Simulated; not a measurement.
# Ti2O2Br2F3KMn, a composed functional: a self-consistent calculation at fixed positions

Program: an electronic-structure code (development build), plane waves with its own PAW datasets. The cell is a stack of two films. It was generated, and needn't be a real material.

## Input

Lengths are in Å, energies in eV and positions fractional. Keys for the starting density, mixing and convergence are left out.

```yaml
crystal:
  lattice:
    - [3.859701, 0.024173, -0.014113]
    - [-0.025117, -3.966006, 0.026333]
    - [-0.047181, -0.084724, 12.804877]
  atoms:
    - { symbol: Ti, position: [0.825808, 0.697837, 0.349473] }
    - { symbol: Ti, position: [0.316756, 0.27451, 0.229431] }
    - { symbol: O, position: [0.29198, 0.721573, 0.260655] }
    - { symbol: O, position: [0.801925, 0.192773, 0.316614] }
    - { symbol: Br, position: [0.264222, 0.753291, 0.490136] }
    - { symbol: Br, position: [0.820371, 0.28169, 0.077809] }
    - { symbol: F, position: [0.107854, 0.639329, 0.886415] }
    - { symbol: F, position: [0.637369, 0.570119, 0.687104] }
    - { symbol: F, position: [0.524229, 0.150923, 0.879044] }
    - { symbol: K, position: [0.168622, 0.184118, 0.690671] }
    - { symbol: Mn, position: [0.562484, 0.64264, 0.871343] }
kpoints:
  mp_grid: { grid: [5, 5, 2], shift: [0.0, 0.0, 0.5] }
magnetization:
  spin_polarized: false
scf:
  occupations: { method: gaussian, width: 0.1114 }
  lower_state_search: "off"
hamiltonian:
  pseudopotentials: { kind: paw }
  xc: { exchange: b88, correlation: lda }
basis:
  ecutwfc: 420
```

## Result

- Free energy: -19839.2947 eV per cell, -1803.5722 eV per atom (its zero depends on the PAW datasets)
- Energy extrapolated to zero smearing: -19839.2388 eV per cell
- Valence electrons: 95
- k-points at the start of the run: 25
- Spin: not polarised

Electrons near each atom are the smooth valence density's integral over a sphere (radii in Å: Ti 1.40, O 0.95, Br 1.40, F 0.96, K 1.40, Mn 1.40). The spheres may overlap, only waves up to 11 Å⁻¹ are summed, and the values aren't ionic charges.

| Atom | Electrons |
|---|---|
| Ti 1 | 11.06 |
| Ti 2 | 11.15 |
| O 3 | 5.77 |
| O 4 | 5.72 |
| Br 5 | 6.19 |
| Br 6 | 6.11 |
| F 7 | 6.78 |
| F 8 | 6.69 |
| F 9 | 6.74 |
| K 10 | 7.89 |
| Mn 11 | 14.77 |

Long-wave Fourier components of the smooth valence density, as its integral over the cell times exp(-iG·r), in electrons:

| h k l | d, Å | Re | Im |
|---|---|---|---|
| 0 0 1 | 12.804 | 5.70 | -1.37 |
| 0 0 2 | 6.402 | -23.4 | 24.9 |
| 0 0 3 | 4.268 | 2.34 | 19.7 |
| 0 1 0 | 3.966 | -14.8 | 5.83 |
| 1 0 0 | 3.859 | -10.8 | 0.24 |
| 0 1 1 | 3.802 | -10.3 | -9.59 |
| 0 1 -1 | 3.774 | 2.06 | 0.53 |
| 1 0 -1 | 3.703 | -7.66 | 11.5 |
| 1 0 1 | 3.688 | -10.3 | -9.18 |
| 0 1 2 | 3.391 | -16.1 | 1.89 |
| 0 1 -2 | 3.351 | 22.9 | 12.2 |
| 1 0 -2 | 3.316 | 13.8 | 10.8 |
| 1 0 2 | 3.295 | -5.38 | -2.24 |
| 0 0 4 | 3.201 | -15.0 | 3.42 |

This state isn't known to be the ground state.
